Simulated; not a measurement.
# Rh5B4Eu2, a composed functional: a self-consistent calculation at fixed positions

Program: an electronic-structure code (development build), plane waves with its own PAW datasets. The cell is a crystal's, with a point defect. It was generated, and needn't be a real material.

## Input

Lengths are in Å, energies in eV and positions fractional. Keys for the starting density, mixing and convergence are left out.

```yaml
crystal:
  lattice:
    - [-5.55382, -0.013793, -0.020032]
    - [2.797403, 0.023236, 5.709047]
    - [2.78936, 5.059625, 0.024431]
  atoms:
    - { symbol: Rh, position: [0.497781, 0.00224, 0.997585] }
    - { symbol: B, position: [0.459866, 0.259184, 0.670131] }
    - { symbol: B, position: [0.77966, 0.254108, 0.323735] }
    - { symbol: B, position: [0.52884, 0.741251, 0.318595] }
    - { symbol: Rh, position: [0.213207, 0.745562, 0.679754] }
    - { symbol: B, position: [0.251556, 0.500232, 0.502063] }
    - { symbol: Rh, position: [0.757372, 0.502299, 0.495388] }
    - { symbol: Eu, position: [0.148131, 0.287362, 0.995541] }
    - { symbol: Eu, position: [0.859842, 0.715904, 0.002181] }
    - { symbol: Rh, position: [0.99406, 0.999743, 0.490773] }
    - { symbol: Rh, position: [0.499542, 0.997559, 0.497794] }
kpoints:
  mp_grid: { grid: [4, 3, 4], shift: [0.0, 0.5, 0.5] }
magnetization:
  spin_polarized: false
scf:
  occupations: { method: fermi_dirac }
  lower_state_search: "off"
hamiltonian:
  pseudopotentials: { kind: paw }
  xc:
    exchange: { pbe: { weight: 1.0, kappa: 0.81, mu: 0.2296 } }
    correlation: { pbe: { weight: 1.0, beta: 0.0705 } }
basis:
  ecutwfc: 420
```

## Result

- Free energy: -50207.5059 eV per cell, -4564.3187 eV per atom (its zero depends on the PAW datasets)
- Energy extrapolated to zero smearing: -50206.6141 eV per cell
- Valence electrons: 131
- k-points at the start of the run: 24
- Spin: not polarised

Electrons near each atom are the smooth valence density's integral over a sphere (radii in Å: Rh 1.40, B 1.15, Eu 1.40). The spheres may overlap, only waves up to 11 Å⁻¹ are summed, and the values aren't ionic charges.

| Atom | Electrons |
|---|---|
| Rh 1 | 16.77 |
| B 2 | 2.79 |
| B 3 | 2.88 |
| B 4 | 2.82 |
| Rh 5 | 17.63 |
| B 6 | 2.53 |
| Rh 7 | 16.90 |
| Eu 8 | 14.74 |
| Eu 9 | 14.75 |
| Rh 10 | 16.74 |
| Rh 11 | 16.76 |

Long-wave Fourier components of the smooth valence density, as its integral over the cell times exp(-iG·r), in electrons:

| h k l | d, Å | Re | Im |
|---|---|---|---|
| 0 1 0 | 5.699 | 20.2 | 12.7 |
| 0 0 1 | 5.053 | -13.0 | 9.78 |
| 1 -1 -1 | 4.499 | 3.32 | 22.2 |
| 1 -1 0 | 4.474 | -12.4 | -13.8 |
| 1 0 -1 | 4.469 | -13.8 | -9.60 |
| 1 0 0 | 4.463 | 1.99 | 0.07 |
| 0 1 1 | 3.791 | -12.3 | -5.66 |
| 0 1 -1 | 3.770 | 6.20 | -4.24 |
| 1 -2 -1 | 3.010 | -17.1 | -12.1 |
| 1 -2 0 | 2.998 | -27.1 | 18.9 |
| 1 1 0 | 2.987 | -17.3 | -6.00 |
| 1 1 -1 | 2.984 | -26.8 | 1.27 |
| 0 2 0 | 2.849 | 11.7 | -0.48 |
| 1 -1 -2 | 2.804 | 10.9 | -15.1 |

This state isn't known to be the ground state.
